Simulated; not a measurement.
# In2Li2F8, r2SCAN: a self-consistent calculation at fixed positions

Program: an electronic-structure code (development build), plane waves with its own PAW datasets. The cell is a known structure type with other elements put in, at an estimated volume. It was generated, and needn't be a real material.

## Input

Lengths are in Å, energies in eV and positions fractional. Keys for the starting density, mixing and convergence are left out.

```yaml
crystal:
  lattice:
    - [0.0, 5.206593, 0.0]
    - [5.206593, 0.0, 0.0]
    - [2.603297, 2.603297, -5.558709]
  atoms:
    - { symbol: In, position: [0.0, 0.0, 0.0] }
    - { symbol: In, position: [0.75, 0.25, 0.5] }
    - { symbol: Li, position: [0.5, 0.5, 0.0] }
    - { symbol: Li, position: [0.25, 0.75, 0.5] }
    - { symbol: F, position: [0.323, 0.397, 0.658] }
    - { symbol: F, position: [0.147, 0.269, 0.158] }
    - { symbol: F, position: [0.019, 0.945, 0.658] }
    - { symbol: F, position: [0.695, 0.573, 0.158] }
    - { symbol: F, position: [0.427, 0.853, 0.842] }
    - { symbol: F, position: [0.603, 0.981, 0.342] }
    - { symbol: F, position: [0.731, 0.305, 0.842] }
    - { symbol: F, position: [0.055, 0.677, 0.342] }
kpoints:
  mp_grid: { grid: [4, 4, 3], shift: [0.5, 0.5, 0.0] }
magnetization:
  spin_polarized: false
scf:
  occupations: { method: fermi_dirac }
  lower_state_search: "off"
hamiltonian:
  pseudopotentials: { kind: paw }
  xc: r2scan
basis:
  ecutwfc: 500
```

## Result

- Free energy: -18122.4287 eV per cell, -1510.2024 eV per atom (its zero depends on the PAW datasets)
- Energy extrapolated to zero smearing: -18122.4287 eV per cell
- Valence electrons: 88
- k-points at the start of the run: 24
- Spin: not polarised

Electrons near each atom are the smooth valence density's integral over a sphere (radii in Å: In 1.40, Li 1.40, F 0.96). The spheres may overlap, only waves up to 11 Å⁻¹ are summed, and the values aren't ionic charges.

| Atom | Electrons |
|---|---|
| In 1 | 10.93 |
| In 2 | 10.93 |
| Li 3 | 4.09 |
| Li 4 | 4.09 |
| F 5 | 6.70 |
| F 6 | 6.70 |
| F 7 | 6.70 |
| F 8 | 6.70 |
| F 9 | 6.70 |
| F 10 | 6.70 |
| F 11 | 6.70 |
| F 12 | 6.70 |

Long-wave Fourier components of the smooth valence density, as the integral over the cell of the density times exp(-iG·r), in electrons:

| h k l | d, Å | Re | Im |
|---|---|---|---|
| 0 1 1 | 4.715 | 7.08 | 7.08 |
| 1 0 1 | 4.715 | 7.08 | -7.08 |
| 0 1 0 | 4.715 | 7.08 | -7.08 |
| 1 0 0 | 4.715 | 7.08 | 7.08 |
| 1 1 2 | 3.069 | 16.7 | 0.00 |
| 1 -1 1 | 3.069 | 16.7 | 0.00 |
| 1 -1 -1 | 3.069 | 16.7 | 0.00 |
| 1 1 0 | 3.069 | 16.7 | 0.00 |
| 0 1 2 | 3.019 | -2.85 | 2.85 |
| 1 0 2 | 3.019 | -2.85 | -2.85 |
| 0 1 -1 | 3.019 | -2.85 | -2.85 |
| 1 0 -1 | 3.019 | -2.85 | 2.85 |
| 0 0 2 | 2.779 | 0.48 | 0.00 |
| 0 2 1 | 2.603 | -9.39 | 0.00 |

This state isn't known to be the ground state.
